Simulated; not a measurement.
# F6FeSn, a composed functional: a self-consistent calculation at fixed positions

Program: an electronic-structure code (development build), plane waves with its own PAW datasets. The cell is strained, with displaced atoms. It was generated, and needn't be a real material.

## Input

Lengths are in Å, energies in eV and positions fractional. Keys for the starting density, mixing and convergence are left out.

```yaml
crystal:
  lattice:
    - [5.286774, -0.001576, 0.011115]
    - [-2.644752, 4.548548, -0.015675]
    - [-2.633955, 1.506316, 4.73231]
  atoms:
    - { symbol: F, position: [0.461802, 0.996585, 0.27032] }
    - { symbol: F, position: [0.002074, 0.118648, 0.289377] }
    - { symbol: F, position: [0.83253, 0.629809, 0.204899] }
    - { symbol: F, position: [0.616958, 0.071069, 0.768392] }
    - { symbol: F, position: [0.012051, 0.755648, 0.788063] }
    - { symbol: F, position: [0.214404, 0.379521, 0.805073] }
    - { symbol: Fe, position: [0.485104, 0.510118, 0.477039] }
    - { symbol: Sn, position: [0.988129, 0.005995, 0.003146] }
kpoints:
  mp_grid: { grid: [3, 3, 2], shift: [0, 0, 0] }
magnetization:
  spin_polarized: false
scf:
  occupations: { method: fermi_dirac }
hamiltonian:
  pseudopotentials: { kind: paw }
  xc:
    exchange: hjs_pbesol
    correlation: pbesol
    exx: { coeff: 0.172, omega: 0.237 }
basis:
  ecutwfc: 420
```

## Result

The hybrid ran on the mesh above. Its free energy and density were then corrected to a 4×4×4 mesh, by adding the change that a PBEsol run showed between the two meshes.

- Free energy: -15227.1797 eV per cell, -1903.3975 eV per atom (its zero depends on the PAW datasets)
- Valence electrons: 72
- k-points at the start of the run: 10
- Spin: not polarised

Electrons near each atom are the smooth valence density's integral over a sphere (radii in Å: F 0.96, Fe 1.40, Sn 1.40). The spheres may overlap, only waves up to 11 Å⁻¹ are summed, and the values aren't ionic charges.

| Atom | Electrons |
|---|---|
| F 1 | 6.64 |
| F 2 | 6.74 |
| F 3 | 6.85 |
| F 4 | 6.76 |
| F 5 | 6.64 |
| F 6 | 6.77 |
| Fe 7 | 14.43 |
| Sn 8 | 13.53 |

Long-wave Fourier components of the smooth valence density, as its integral over the cell times exp(-iG·r), in electrons:

| h k l | d, Å | Re | Im |
|---|---|---|---|
| 0 0 1 | 4.741 | 1.15 | -2.22 |
| 1 0 0 | 4.352 | 3.47 | 1.03 |
| 1 -1 -1 | 4.345 | 1.22 | 2.57 |
| 0 1 0 | 4.337 | 5.13 | 0.19 |
| 1 -1 0 | 3.856 | 19.0 | 0.75 |
| 1 0 -1 | 3.842 | 17.8 | 0.53 |
| 0 1 1 | 3.824 | 18.9 | -2.52 |
| 1 0 1 | 2.808 | 24.2 | 2.81 |
| 0 1 -1 | 2.807 | 13.9 | 3.53 |
| 1 -1 -2 | 2.799 | 26.4 | 1.50 |
| 2 -1 -1 | 2.643 | 4.13 | 5.37 |
| 1 -2 -1 | 2.631 | 5.17 | 6.65 |
| 1 1 0 | 2.629 | 5.91 | 7.09 |
| 1 -1 1 | 2.422 | -5.32 | -6.46 |

This state isn't known to be the ground state.
